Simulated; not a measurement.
# FH2, PBE: a self-consistent calculation at fixed positions

Program: an electronic-structure code (development build), plane waves with its own PAW datasets. The cell is a known structure type with other elements put in, then strained and with its atoms displaced. It was generated, and needn't be a real material.

## Input

Lengths are in Å, energies in eV and positions fractional. Keys for the starting density, mixing and convergence are left out.

```yaml
crystal:
  lattice:
    - [-0.003617, 2.139102, 2.145023]
    - [2.142358, -0.005122, 2.146528]
    - [2.142273, 2.140522, -0.005038]
  atoms:
    - { symbol: F, position: [0.013135, 0.970483, 0.979755] }
    - { symbol: H, position: [0.254649, 0.192911, 0.299915] }
    - { symbol: H, position: [0.78799, 0.793859, 0.691295] }
kpoints:
  mp_grid: { grid: [7, 7, 7], shift: [0.0, 0.0, 0.5] }
magnetization:
  spin_polarized: false
scf:
  occupations: { method: fermi_dirac }
  lower_state_search: "off"
hamiltonian:
  pseudopotentials: { kind: paw }
  xc: pbe
basis:
  ecutwfc: 420
```

## Result

- Free energy: -835.4775 eV per cell, -278.4925 eV per atom (its zero depends on the PAW datasets)
- Energy extrapolated to zero smearing: -835.4643 eV per cell
- Valence electrons: 9
- k-points at the start of the run: 172
- Spin: not polarised

Electrons near each atom are the smooth valence density's integral over a sphere (radii in Å: F 0.96, H 0.66). The spheres may overlap, only waves up to 11 Å⁻¹ are summed, and the values aren't ionic charges.

| Atom | Electrons |
|---|---|
| F 1 | 6.56 |
| H 2 | 0.40 |
| H 3 | 0.40 |

Long-wave Fourier components of the smooth valence density, as its integral over the cell times exp(-iG·r), in electrons:

| h k l | d, Å | Re | Im |
|---|---|---|---|
| 0 1 0 | 2.479 | 4.95 | 0.89 |
| 0 0 1 | 2.479 | 4.45 | 0.60 |
| 1 0 0 | 2.477 | 4.84 | -0.40 |
| 1 1 1 | 2.471 | 4.57 | 1.09 |
| 1 1 0 | 2.148 | 3.65 | 0.49 |
| 0 1 1 | 2.144 | 3.38 | 1.26 |
| 1 0 1 | 2.142 | 3.60 | 0.26 |
| 0 1 -1 | 1.519 | 2.90 | 0.16 |
| 1 0 -1 | 1.519 | 2.89 | -0.60 |
| 1 -1 0 | 1.517 | 2.86 | -0.75 |
| 1 2 1 | 1.516 | 2.71 | 1.06 |
| 2 1 1 | 1.515 | 2.92 | 0.33 |
| 1 1 2 | 1.514 | 2.80 | 0.93 |
| 1 1 -1 | 1.296 | 2.14 | -0.06 |

This state isn't known to be the ground state.
